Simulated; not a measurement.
# Cl2Ag5S4P, a composed functional: a self-consistent calculation at fixed positions

Program: an electronic-structure code (development build), plane waves with its own PAW datasets. The cell is strained, with displaced atoms. It was generated, and needn't be a real material.

## Input

Lengths are in Å, energies in eV and positions fractional. Keys for the starting density, mixing and convergence are left out.

```yaml
crystal:
  lattice:
    - [-7.546326, 0.126395, -0.01218]
    - [0.010288, 0.117554, 6.290661]
    - [-0.089904, 5.857708, 3.249989]
  atoms:
    - { symbol: Cl, position: [0.507443, 0.290302, 0.649765] }
    - { symbol: Cl, position: [0.500009, 0.937821, 0.347538] }
    - { symbol: Ag, position: [0.778052, 0.675739, 0.389046] }
    - { symbol: Ag, position: [0.221568, 0.067249, 0.623263] }
    - { symbol: Ag, position: [0.216693, 0.682664, 0.382322] }
    - { symbol: Ag, position: [0.783808, 0.075112, 0.612653] }
    - { symbol: S, position: [0.009481, 0.099641, 0.288684] }
    - { symbol: S, position: [0.995181, 0.419703, 0.693354] }
    - { symbol: Ag, position: [0.504415, 0.412321, 0.988275] }
    - { symbol: S, position: [0.785086, 0.650258, 0.003811] }
    - { symbol: S, position: [0.231949, 0.655949, 0.00719] }
    - { symbol: P, position: [0.994276, 0.461245, 0.983291] }
kpoints:
  mp_grid: { grid: [3, 4, 3], shift: [0.0, 0.0, 0.0] }
magnetization:
  spin_polarized: false
scf:
  occupations: { method: fermi_dirac, width: 0.0291 }
  lower_state_search: "off"
hamiltonian:
  pseudopotentials: { kind: paw }
  xc:
    exchange: { pbe: { weight: 1.0, kappa: 0.72, mu: 0.1334 } }
    correlation: pbesol
basis:
  ecutwfc: 420
```

## Result

- Free energy: -44065.7917 eV per cell, -3672.1493 eV per atom (its zero depends on the PAW datasets)
- Energy extrapolated to zero smearing: -44065.7917 eV per cell
- Valence electrons: 138
- k-points at the start of the run: 19
- Spin: not polarised

Electrons near each atom are the smooth valence density's integral over a sphere (radii in Å: Cl 1.28, Ag 1.40, S 1.32, P 1.39). The spheres may overlap, only waves up to 11 Å⁻¹ are summed, and the values aren't ionic charges.

| Atom | Electrons |
|---|---|
| Cl 1 | 6.17 |
| Cl 2 | 6.16 |
| Ag 3 | 17.93 |
| Ag 4 | 17.89 |
| Ag 5 | 17.95 |
| Ag 6 | 17.90 |
| S 7 | 5.28 |
| S 8 | 5.42 |
| Ag 9 | 17.89 |
| S 10 | 5.44 |
| S 11 | 5.29 |
| P 12 | 5.17 |

Long-wave Fourier components of the smooth valence density, as its integral over the cell times exp(-iG·r), in electrons:

| h k l | d, Å | Re | Im |
|---|---|---|---|
| 1 0 0 | 7.543 | -0.26 | 0.66 |
| 0 0 1 | 5.793 | -29.7 | 1.61 |
| 0 1 1 | 5.614 | 0.20 | 5.02 |
| 0 1 0 | 5.443 | -3.62 | 5.34 |
| 1 0 1 | 4.670 | -17.0 | -1.65 |
| 1 1 1 | 4.530 | 9.24 | 10.1 |
| 1 0 -1 | 4.523 | -16.3 | 0.04 |
| 1 -1 -1 | 4.477 | 8.13 | -10.5 |
| 1 -1 0 | 4.455 | 7.42 | -11.9 |
| 1 1 0 | 4.374 | 10.2 | 7.95 |
| 2 0 0 | 3.772 | -27.2 | -0.51 |
| 0 1 2 | 3.346 | -57.0 | -27.3 |
| 0 1 -1 | 3.238 | -54.7 | -24.4 |
| 2 0 1 | 3.210 | 38.8 | 0.67 |

This state isn't known to be the ground state.
